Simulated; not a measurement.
# Pd2Si2La, r2SCAN: a self-consistent calculation at fixed positions

Program: an electronic-structure code (development build), plane waves with its own PAW datasets. The cell is strained, with displaced atoms. It was generated, and needn't be a real material.

## Input

Lengths are in Å, energies in eV and positions fractional. Keys for the starting density, mixing and convergence are left out.

```yaml
crystal:
  lattice:
    - [0.06726, 4.183048, -0.053096]
    - [4.32329, 0.06726, 0.024737]
    - [2.166659, 2.186576, -4.887536]
  atoms:
    - { symbol: Pd, position: [0.777929, 0.313263, 0.409176] }
    - { symbol: Pd, position: [0.260144, 0.69986, 0.507089] }
    - { symbol: Si, position: [0.344794, 0.383947, 0.334574] }
    - { symbol: Si, position: [0.626009, 0.566952, 0.776428] }
    - { symbol: La, position: [0.013145, 0.051948, 0.93595] }
kpoints:
  mp_grid: { grid: [5, 5, 4], shift: [0.0, 0.5, 0.5] }
magnetization:
  spin_polarized: false
scf:
  occupations: { method: fermi_dirac, width: 0.1036 }
  lower_state_search: "off"
hamiltonian:
  pseudopotentials: { kind: paw }
  xc: r2scan
basis:
  ecutwfc: 500
```

## Result

- Free energy: -21514.7305 eV per cell, -4302.9461 eV per atom (its zero depends on the PAW datasets)
- Energy extrapolated to zero smearing: -21514.6774 eV per cell
- Valence electrons: 55
- k-points at the start of the run: 50
- Spin: not polarised

Electrons near each atom are the smooth valence density's integral over a sphere (radii in Å: Pd 1.40, Si 1.40, La 1.40). The spheres may overlap, only waves up to 11 Å⁻¹ are summed, and the values aren't ionic charges.

| Atom | Electrons |
|---|---|
| Pd 1 | 17.88 |
| Pd 2 | 17.95 |
| Si 3 | 5.35 |
| Si 4 | 3.48 |
| La 5 | 8.33 |

Long-wave Fourier components of the smooth valence density, as the integral over the cell of the density times exp(-iG·r), in electrons:

| h k l | d, Å | Re | Im |
|---|---|---|---|
| 0 0 1 | 4.872 | -22.0 | -4.33 |
| 0 1 0 | 3.968 | -7.43 | -2.08 |
| 0 1 1 | 3.933 | 5.74 | 1.05 |
| 1 0 1 | 3.878 | 9.92 | 3.42 |
| 1 0 0 | 3.807 | 4.80 | -0.82 |
| 1 1 1 | 3.054 | -17.2 | -2.75 |
| 1 -1 0 | 2.958 | -16.3 | 2.54 |
| 0 1 -1 | 2.612 | 15.2 | -5.40 |
| 1 1 2 | 2.599 | 21.0 | 8.73 |
| 1 0 2 | 2.597 | -6.90 | -3.07 |
| 0 1 2 | 2.581 | 8.25 | 3.13 |
| 1 1 0 | 2.576 | 21.2 | -3.98 |
| 1 -1 1 | 2.559 | 18.6 | 4.59 |
| 1 0 -1 | 2.534 | -3.20 | 1.82 |

This state isn't known to be the ground state.
